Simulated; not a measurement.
# Tb4B8Co4, r2SCAN: a self-consistent calculation at fixed positions

Program: an electronic-structure code (development build), plane waves with its own PAW datasets. The cell is a known structure type with other elements put in, at an estimated volume. It was generated, and needn't be a real material.

## Input

Lengths are in Å, energies in eV and positions fractional. Keys for the starting density, mixing and convergence are left out.

```yaml
crystal:
  lattice:
    - [6.674519, 0.0, 0.0]
    - [0.0, 3.445802, 0.0]
    - [0.0, 0.0, 9.052529]
  atoms:
    - { symbol: Tb, position: [0.135, 0.25, 0.13] }
    - { symbol: Tb, position: [0.365, 0.75, 0.63] }
    - { symbol: Tb, position: [0.635, 0.25, 0.37] }
    - { symbol: Tb, position: [0.865, 0.75, 0.87] }
    - { symbol: B, position: [0.17, 0.25, 0.808] }
    - { symbol: B, position: [0.33, 0.75, 0.308] }
    - { symbol: B, position: [0.67, 0.25, 0.692] }
    - { symbol: B, position: [0.83, 0.75, 0.192] }
    - { symbol: B, position: [0.242, 0.25, 0.404] }
    - { symbol: B, position: [0.258, 0.75, 0.904] }
    - { symbol: B, position: [0.742, 0.25, 0.096] }
    - { symbol: B, position: [0.758, 0.75, 0.596] }
    - { symbol: Co, position: [0.995, 0.25, 0.62] }
    - { symbol: Co, position: [0.505, 0.75, 0.12] }
    - { symbol: Co, position: [0.495, 0.25, 0.88] }
    - { symbol: Co, position: [0.005, 0.75, 0.38] }
kpoints:
  mp_grid: { grid: [3, 5, 2], shift: [0.0, 0.5, 0.0] }
magnetization:
  spin_polarized: false
scf:
  occupations: { method: fermi_dirac }
  lower_state_search: standard
hamiltonian:
  pseudopotentials: { kind: paw }
  xc: r2scan
basis:
  ecutwfc: 500
```

## Result

- Free energy: -61585.3244 eV per cell, -3849.0828 eV per atom (its zero depends on the PAW datasets)
- Energy extrapolated to zero smearing: -61585.0446 eV per cell
- Valence electrons: 168
- k-points at the start of the run: 12
- Spin: not polarised

Electrons near each atom are the smooth valence density's integral over a sphere (radii in Å: Tb 1.40, B 1.15, Co 1.39). The spheres may overlap, only waves up to 11 Å⁻¹ are summed, and the values aren't ionic charges.

| Atom | Electrons |
|---|---|
| Tb 1 | 16.92 |
| Tb 2 | 16.92 |
| Tb 3 | 16.92 |
| Tb 4 | 16.92 |
| B 5 | 2.82 |
| B 6 | 2.82 |
| B 7 | 2.82 |
| B 8 | 2.82 |
| B 9 | 2.69 |
| B 10 | 2.69 |
| B 11 | 2.69 |
| B 12 | 2.69 |
| Co 13 | 16.74 |
| Co 14 | 16.74 |
| Co 15 | 16.74 |
| Co 16 | 16.74 |

Long-wave Fourier components of the smooth valence density, as its integral over the cell times exp(-iG·r), in electrons:

| h k l | d, Å | Re | Im |
|---|---|---|---|
| 1 0 1 | 5.372 | -14.8 | 0.00 |
| 1 0 -1 | 5.372 | -14.8 | 0.00 |
| 0 0 2 | 4.526 | -3.55 | 0.00 |
| 1 0 2 | 3.746 | -27.6 | 0.00 |
| 1 0 -2 | 3.746 | 27.6 | 0.00 |
| 2 0 0 | 3.337 | 37.1 | 0.00 |
| 0 1 1 | 3.220 | 2.55 | 0.00 |
| 0 1 -1 | 3.220 | -2.55 | 0.00 |
| 2 0 1 | 3.131 | -32.3 | 0.00 |
| 2 0 -1 | 3.131 | 32.3 | 0.00 |
| 1 1 1 | 2.900 | -21.5 | 0.00 |
| 1 1 -1 | 2.900 | -21.5 | 0.00 |
| 1 -1 1 | 2.900 | 21.5 | 0.00 |
| 1 -1 -1 | 2.900 | 21.5 | 0.00 |

This state isn't known to be the ground state.
